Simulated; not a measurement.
# BiKO6Li6, PBE: a self-consistent calculation at fixed positions

Program: an electronic-structure code (development build), plane waves with its own PAW datasets. The cell is strained, with displaced atoms. It was generated, and needn't be a real material.

## Input

Lengths are in Å, energies in eV and positions fractional. Keys for the starting density, mixing and convergence are left out.

```yaml
crystal:
  lattice:
    - [4.181992, 2.273116, 2.324792]
    - [-4.245258, 2.368213, 2.339264]
    - [0.050723, -4.834829, 2.525381]
  atoms:
    - { symbol: Bi, position: [0.013578, 0.006859, 0.991467] }
    - { symbol: K, position: [0.465672, 0.482333, 0.512876] }
    - { symbol: O, position: [0.325768, 0.927702, 0.307151] }
    - { symbol: O, position: [0.262182, 0.288359, 0.912437] }
    - { symbol: O, position: [0.887622, 0.250303, 0.288064] }
    - { symbol: O, position: [0.71417, 0.049435, 0.731866] }
    - { symbol: O, position: [0.081576, 0.707279, 0.691538] }
    - { symbol: O, position: [0.764175, 0.775626, 0.127781] }
    - { symbol: Li, position: [0.631309, 0.33705, 0.995654] }
    - { symbol: Li, position: [0.005144, 0.623707, 0.348913] }
    - { symbol: Li, position: [0.320779, 0.009215, 0.693745] }
    - { symbol: Li, position: [0.348662, 0.688279, 0.024639] }
    - { symbol: Li, position: [0.017422, 0.342997, 0.61351] }
    - { symbol: Li, position: [0.684211, 0.041676, 0.353433] }
kpoints:
  mp_grid: { grid: [4, 4, 4], shift: [0.0, 0.0, 0.0] }
magnetization:
  spin_polarized: false
scf:
  occupations: { method: fermi_dirac }
  lower_state_search: "off"
hamiltonian:
  pseudopotentials: { kind: paw }
  xc: pbe
basis:
  ecutwfc: 420
```

## Result

- Free energy: -18572.3129 eV per cell, -1326.5938 eV per atom (its zero depends on the PAW datasets)
- Energy extrapolated to zero smearing: -18572.3129 eV per cell
- Valence electrons: 78
- k-points at the start of the run: 36
- Spin: not polarised

Electrons near each atom are the smooth valence density's integral over a sphere (radii in Å: Bi 1.40, K 1.40, O 0.95, Li 1.40). The spheres may overlap, only waves up to 11 Å⁻¹ are summed, and the values aren't ionic charges.

| Atom | Electrons |
|---|---|
| Bi 1 | 13.46 |
| K 2 | 7.90 |
| O 3 | 5.64 |
| O 4 | 5.81 |
| O 5 | 5.82 |
| O 6 | 5.70 |
| O 7 | 5.72 |
| O 8 | 5.75 |
| Li 9 | 3.44 |
| Li 10 | 4.04 |
| Li 11 | 4.28 |
| Li 12 | 3.62 |
| Li 13 | 4.35 |
| Li 14 | 5.83 |

Long-wave Fourier components of the smooth valence density, as the integral over the cell of the density times exp(-iG·r), in electrons:

| h k l | d, Å | Re | Im |
|---|---|---|---|
| 0 0 1 | 5.208 | 6.33 | -0.24 |
| 0 1 0 | 5.070 | 12.5 | -1.46 |
| 1 0 0 | 5.003 | 9.67 | -1.52 |
| 1 -1 0 | 4.213 | 6.11 | 3.07 |
| 0 1 -1 | 4.189 | 9.23 | 0.42 |
| 1 0 -1 | 4.107 | 3.49 | -0.20 |
| 1 -1 1 | 3.297 | 15.9 | 1.79 |
| 1 0 1 | 3.256 | 13.4 | 0.84 |
| 1 -1 -1 | 3.254 | 14.2 | -2.26 |
| 0 1 1 | 3.252 | 12.3 | -1.65 |
| 1 1 0 | 3.141 | 8.44 | 4.29 |
| 1 1 -1 | 3.132 | 12.6 | -0.44 |
| 0 0 2 | 2.604 | 0.09 | 0.59 |
| 0 1 -2 | 2.592 | -16.1 | -5.03 |

This state isn't known to be the ground state.
